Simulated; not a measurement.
# V2Sb4, PBEsol: a self-consistent calculation at fixed positions

Program: an electronic-structure code (development build), plane waves with its own PAW datasets. The cell is a known structure type with other elements put in, at an estimated volume. It was generated, and needn't be a real material.

## Input

Lengths are in Å, energies in eV and positions fractional. Keys for the starting density, mixing and convergence are left out.

```yaml
crystal:
  lattice:
    - [-3.02240075, 3.02240075, 2.58544675]
    - [3.02240075, -3.02240075, 2.58544675]
    - [3.02240075, 3.02240075, -2.58544675]
  atoms:
    - { symbol: V, position: [0.25, 0.25, 0.0] }
    - { symbol: V, position: [0.75, 0.75, 0.0] }
    - { symbol: Sb, position: [0.6529, 0.1529, 0.8058] }
    - { symbol: Sb, position: [0.1529, 0.3471, 0.5] }
    - { symbol: Sb, position: [0.3471, 0.8471, 0.1942] }
    - { symbol: Sb, position: [0.8471, 0.6529, 0.5] }
kpoints:
  mp_grid: { grid: [5, 5, 4], shift: [0.0, 0.0, 0.0] }
magnetization:
  spin_polarized: false
scf:
  occupations: { method: methfessel_paxton, width: 0.0545 }
  lower_state_search: "off"
hamiltonian:
  pseudopotentials: { kind: paw }
  xc: pbesol
basis:
  ecutwfc: 420
```

## Result

- Free energy: -31401.2707 eV per cell, -5233.5451 eV per atom (its zero depends on the PAW datasets)
- Energy extrapolated to zero smearing: -31401.2705 eV per cell
- Valence electrons: 86
- k-points at the start of the run: 33
- Spin: not polarised

Electrons near each atom are the smooth valence density's integral over a sphere (radii in Å: V 1.40, Sb 1.40). The spheres may overlap, only waves up to 11 Å⁻¹ are summed, and the values aren't ionic charges.

| Atom | Electrons |
|---|---|
| V 1 | 12.96 |
| V 2 | 12.96 |
| Sb 3 | 13.61 |
| Sb 4 | 13.61 |
| Sb 5 | 13.61 |
| Sb 6 | 13.61 |

Long-wave Fourier components of the smooth valence density, as its integral over the cell times exp(-iG·r), in electrons:

| h k l | d, Å | Re | Im |
|---|---|---|---|
| 0 0 1 | 4.274 | 5.92 | 0.00 |
| 1 -1 0 | 4.274 | 5.92 | 0.00 |
| 1 -1 1 | 3.022 | 4.72 | 0.00 |
| 1 -1 -1 | 3.022 | 4.72 | 0.00 |
| 1 1 -1 | 2.585 | 16.1 | 0.00 |
| 0 1 1 | 2.396 | 22.2 | 0.00 |
| 0 1 -2 | 2.396 | -22.2 | 0.00 |
| 1 0 1 | 2.396 | -22.2 | 0.00 |
| 1 0 -2 | 2.396 | 22.2 | 0.00 |
| 1 -2 0 | 2.396 | -22.2 | 0.00 |
| 1 -2 1 | 2.396 | 22.2 | 0.00 |
| 2 -1 0 | 2.396 | 22.2 | 0.00 |
| 2 -1 -1 | 2.396 | -22.2 | 0.00 |
| 0 2 -1 | 2.212 | -21.5 | 0.00 |

This state isn't known to be the ground state.
